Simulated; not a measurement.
# Sb4Y3Pd7, r2SCAN: a self-consistent calculation at fixed positions

Program: an electronic-structure code (development build), plane waves with its own PAW datasets. The cell is a known structure type with other elements put in, at an estimated volume. It was generated, and needn't be a real material.

## Input

Lengths are in Å, energies in eV and positions fractional. Keys for the starting density, mixing and convergence are left out.

```yaml
crystal:
  lattice:
    - [0.0, 4.243712, 0.0]
    - [8.125625, -2.121856, 0.0]
    - [-1.772523, 2.121856, -7.964091]
  atoms:
    - { symbol: Sb, position: [0.3629, 0.1342, 0.4084] }
    - { symbol: Sb, position: [0.6371, 0.8658, 0.5916] }
    - { symbol: "Y", position: [0.174, 0.6627, 0.3147] }
    - { symbol: "Y", position: [0.826, 0.3373, 0.6853] }
    - { symbol: "Y", position: [0.5, 0.0, 0.0] }
    - { symbol: Pd, position: [0.1703, 0.0656, 0.725] }
    - { symbol: Pd, position: [0.8297, 0.9344, 0.275] }
    - { symbol: Pd, position: [0.37658, 0.60016, 0.847] }
    - { symbol: Pd, position: [0.62342, 0.39984, 0.153] }
    - { symbol: Pd, position: [0.01363, 0.70966, 0.6824] }
    - { symbol: Pd, position: [0.98637, 0.29034, 0.3176] }
    - { symbol: Pd, position: [0.5, 0.5, 0.5] }
    - { symbol: Sb, position: [0.1714, 0.3171, 0.9743] }
    - { symbol: Sb, position: [0.8286, 0.6829, 0.0257] }
kpoints:
  mp_grid: { grid: [5, 3, 3], shift: [0.5, 0.0, 0.0] }
magnetization:
  spin_polarized: false
scf:
  occupations: { method: fermi_dirac, width: 0.1174 }
  lower_state_search: "off"
hamiltonian:
  pseudopotentials: { kind: paw }
  xc: r2scan
basis:
  ecutwfc: 500
```

## Result

- Free energy: -86488.3039 eV per cell, -6177.7360 eV per atom (its zero depends on the PAW datasets)
- Energy extrapolated to zero smearing: -86488.1479 eV per cell
- Valence electrons: 219
- k-points at the start of the run: 23
- Spin: not polarised

Electrons near each atom are the smooth valence density's integral over a sphere (radii in Å: Sb 1.40, Y 1.40, Pd 1.40). The spheres may overlap, only waves up to 11 Å⁻¹ are summed, and the values aren't ionic charges.

| Atom | Electrons |
|---|---|
| Sb 1 | 13.28 |
| Sb 2 | 13.28 |
| Y 3 | 8.82 |
| Y 4 | 8.82 |
| Y 5 | 8.72 |
| Pd 6 | 17.51 |
| Pd 7 | 17.51 |
| Pd 8 | 17.56 |
| Pd 9 | 17.56 |
| Pd 10 | 17.47 |
| Pd 11 | 17.47 |
| Pd 12 | 17.36 |
| Sb 13 | 13.38 |
| Sb 14 | 13.38 |

Long-wave Fourier components of the smooth valence density, as its integral over the cell times exp(-iG·r), in electrons:

| h k l | d, Å | Re | Im |
|---|---|---|---|
| 0 0 1 | 7.964 | -10.7 | 0.00 |
| 0 1 0 | 7.932 | -15.1 | 0.00 |
| 0 1 -1 | 6.352 | 11.7 | 0.00 |
| 0 1 1 | 5.094 | -35.4 | 0.00 |
| 1 0 0 | 4.025 | 3.03 | 0.00 |
| 1 -1 1 | 4.025 | 3.03 | 0.00 |
| 0 0 2 | 3.982 | -13.9 | 0.00 |
| 0 2 0 | 3.966 | 0.83 | 0.00 |
| 1 0 1 | 3.917 | 26.9 | 0.00 |
| 1 -1 0 | 3.917 | 26.9 | 0.00 |
| 0 1 -2 | 3.916 | -30.6 | 0.00 |
| 0 2 -1 | 3.905 | -33.6 | 0.00 |
| 1 0 -1 | 3.337 | -22.1 | 0.00 |
| 1 -1 2 | 3.337 | -22.1 | 0.00 |

This state isn't known to be the ground state.
